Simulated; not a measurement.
# O2HgCs2, r2SCAN: a self-consistent calculation at fixed positions

Program: an electronic-structure code (development build), plane waves with its own PAW datasets. The cell is strained, with displaced atoms. It was generated, and needn't be a real material.

## Input

Lengths are in Å, energies in eV and positions fractional. Keys for the starting density, mixing and convergence are left out.

```yaml
crystal:
  lattice:
    - [0.056966, 4.196401, 0.035826]
    - [4.189207, 0.056966, 0.016037]
    - [2.096339, 2.066932, -7.097631]
  atoms:
    - { symbol: O, position: [0.134035, 0.151541, 0.720185] }
    - { symbol: O, position: [0.863214, 0.86449, 0.277897] }
    - { symbol: Hg, position: [0.001645, 0.987616, 0.000787] }
    - { symbol: Cs, position: [0.335517, 0.349581, 0.316736] }
    - { symbol: Cs, position: [0.66666, 0.649669, 0.683515] }
kpoints:
  mp_grid: { grid: [5, 5, 3], shift: [0.5, 0.0, 0.0] }
magnetization:
  spin_polarized: false
scf:
  occupations: { method: fermi_dirac }
  lower_state_search: "off"
hamiltonian:
  pseudopotentials: { kind: paw }
  xc: r2scan
basis:
  ecutwfc: 500
```

## Result

- Free energy: -26337.1209 eV per cell, -5267.4242 eV per atom (its zero depends on the PAW datasets)
- Energy extrapolated to zero smearing: -26337.1209 eV per cell
- Valence electrons: 50
- k-points at the start of the run: 38
- Spin: not polarised

Electrons near each atom are the smooth valence density's integral over a sphere (radii in Å: O 0.95, Hg 1.40, Cs 1.40). The spheres may overlap, only waves up to 11 Å⁻¹ are summed, and the values aren't ionic charges.

| Atom | Electrons |
|---|---|
| O 1 | 5.61 |
| O 2 | 5.62 |
| Hg 3 | 18.86 |
| Cs 4 | 6.73 |
| Cs 5 | 6.73 |

Long-wave Fourier components of the smooth valence density, as the integral over the cell of the density times exp(-iG·r), in electrons:

| h k l | d, Å | Re | Im |
|---|---|---|---|
| 0 0 1 | 7.123 | 10.1 | -0.09 |
| 1 0 0 | 4.042 | 17.3 | -0.07 |
| 0 1 0 | 4.026 | 16.1 | 0.84 |
| 0 1 1 | 4.010 | 17.3 | 0.79 |
| 1 0 1 | 4.006 | 16.2 | -0.09 |
| 0 0 2 | 3.561 | -1.00 | -0.24 |
| 1 0 -1 | 3.170 | 11.5 | -0.13 |
| 0 1 -1 | 3.152 | 11.0 | 1.56 |
| 0 1 2 | 3.130 | 11.3 | 1.19 |
| 1 0 2 | 3.118 | 10.9 | -0.48 |
| 1 1 1 | 3.005 | 27.5 | 0.43 |
| 1 -1 0 | 2.924 | 26.6 | -0.61 |
| 1 1 0 | 2.786 | 8.05 | 0.86 |
| 1 1 2 | 2.752 | 7.96 | 0.72 |

This state isn't known to be the ground state.
